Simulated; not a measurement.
# Al2Cu4Se8K2, PBE: a self-consistent calculation at fixed positions

Program: an electronic-structure code (development build), plane waves with its own PAW datasets. The cell is a known structure type with other elements put in, then strained and with its atoms displaced. It was generated, and needn't be a real material.

## Input

Lengths are in Å, energies in eV and positions fractional. Keys for the starting density, mixing and convergence are left out.

```yaml
crystal:
  lattice:
    - [-7.40321, -0.134235, -0.089545]
    - [0.06633, 0.089908, 5.496061]
    - [0.198137, 8.969578, 2.897197]
  atoms:
    - { symbol: Al, position: [0.73173, 0.392481, 0.216946] }
    - { symbol: Al, position: [0.255006, 0.608423, 0.764647] }
    - { symbol: Cu, position: [0.989303, 0.468637, 0.994281] }
    - { symbol: Cu, position: [0.500331, 0.493877, 0.000181] }
    - { symbol: Se, position: [0.737592, 0.756846, 0.01229] }
    - { symbol: Se, position: [0.263851, 0.759981, 0.98367] }
    - { symbol: K, position: [0.743795, 0.932989, 0.637308] }
    - { symbol: K, position: [0.245228, 0.560407, 0.372673] }
    - { symbol: Se, position: [0.748936, 0.518196, 0.420952] }
    - { symbol: Se, position: [0.255602, 0.971851, 0.577069] }
    - { symbol: Cu, position: [0.750753, 0.908142, 0.205236] }
    - { symbol: Cu, position: [0.245443, 0.131849, 0.770268] }
    - { symbol: Se, position: [0.009557, 0.138103, 0.216061] }
    - { symbol: Se, position: [0.989628, 0.343766, 0.792439] }
    - { symbol: Se, position: [0.489913, 0.142757, 0.211604] }
    - { symbol: Se, position: [0.504537, 0.330052, 0.79367] }
kpoints:
  mp_grid: { grid: [3, 4, 2], shift: [0.0, 0.0, 0.5] }
magnetization:
  spin_polarized: false
scf:
  occupations: { method: fermi_dirac }
  lower_state_search: "off"
hamiltonian:
  pseudopotentials: { kind: paw }
  xc: pbe
basis:
  ecutwfc: 420
```

## Result

- Free energy: -74410.8978 eV per cell, -4650.6811 eV per atom (its zero depends on the PAW datasets)
- Energy extrapolated to zero smearing: -74410.7178 eV per cell
- Valence electrons: 228
- k-points at the start of the run: 12
- Spin: not polarised

Electrons near each atom are the smooth valence density's integral over a sphere (radii in Å: Al 1.40, Cu 1.40, Se 1.40, K 1.40). The spheres may overlap, only waves up to 11 Å⁻¹ are summed, and the values aren't ionic charges.

| Atom | Electrons |
|---|---|
| Al 1 | 2.78 |
| Al 2 | 2.61 |
| Cu 3 | 18.83 |
| Cu 4 | 19.09 |
| Se 5 | 15.35 |
| Se 6 | 15.19 |
| K 7 | 7.82 |
| K 8 | 7.84 |
| Se 9 | 15.13 |
| Se 10 | 15.24 |
| Cu 11 | 18.97 |
| Cu 12 | 19.11 |
| Se 13 | 15.15 |
| Se 14 | 15.25 |
| Se 15 | 15.25 |
| Se 16 | 15.21 |

Long-wave Fourier components of the smooth valence density, as its integral over the cell times exp(-iG·r), in electrons:

| h k l | d, Å | Re | Im |
|---|---|---|---|
| 0 0 1 | 8.917 | 52.1 | 1.47 |
| 1 0 0 | 7.398 | -2.94 | 0.84 |
| 1 0 -1 | 5.797 | -42.3 | 3.92 |
| 1 0 1 | 5.595 | 37.4 | 4.93 |
| 0 1 1 | 5.298 | -6.49 | -5.40 |
| 0 1 0 | 5.202 | -6.17 | -15.3 |
| 0 0 2 | 4.458 | -6.37 | -0.90 |
| 1 -1 -1 | 4.377 | -16.4 | 20.8 |
| 1 -1 0 | 4.279 | 18.3 | -10.3 |
| 1 1 1 | 4.241 | 18.4 | 8.61 |
| 1 1 0 | 4.232 | -19.5 | -18.6 |
| 0 1 2 | 4.101 | -44.5 | 11.5 |
| 0 1 -1 | 3.970 | -44.9 | 16.3 |
| 1 0 -2 | 3.881 | -10.6 | 0.20 |

This state isn't known to be the ground state.
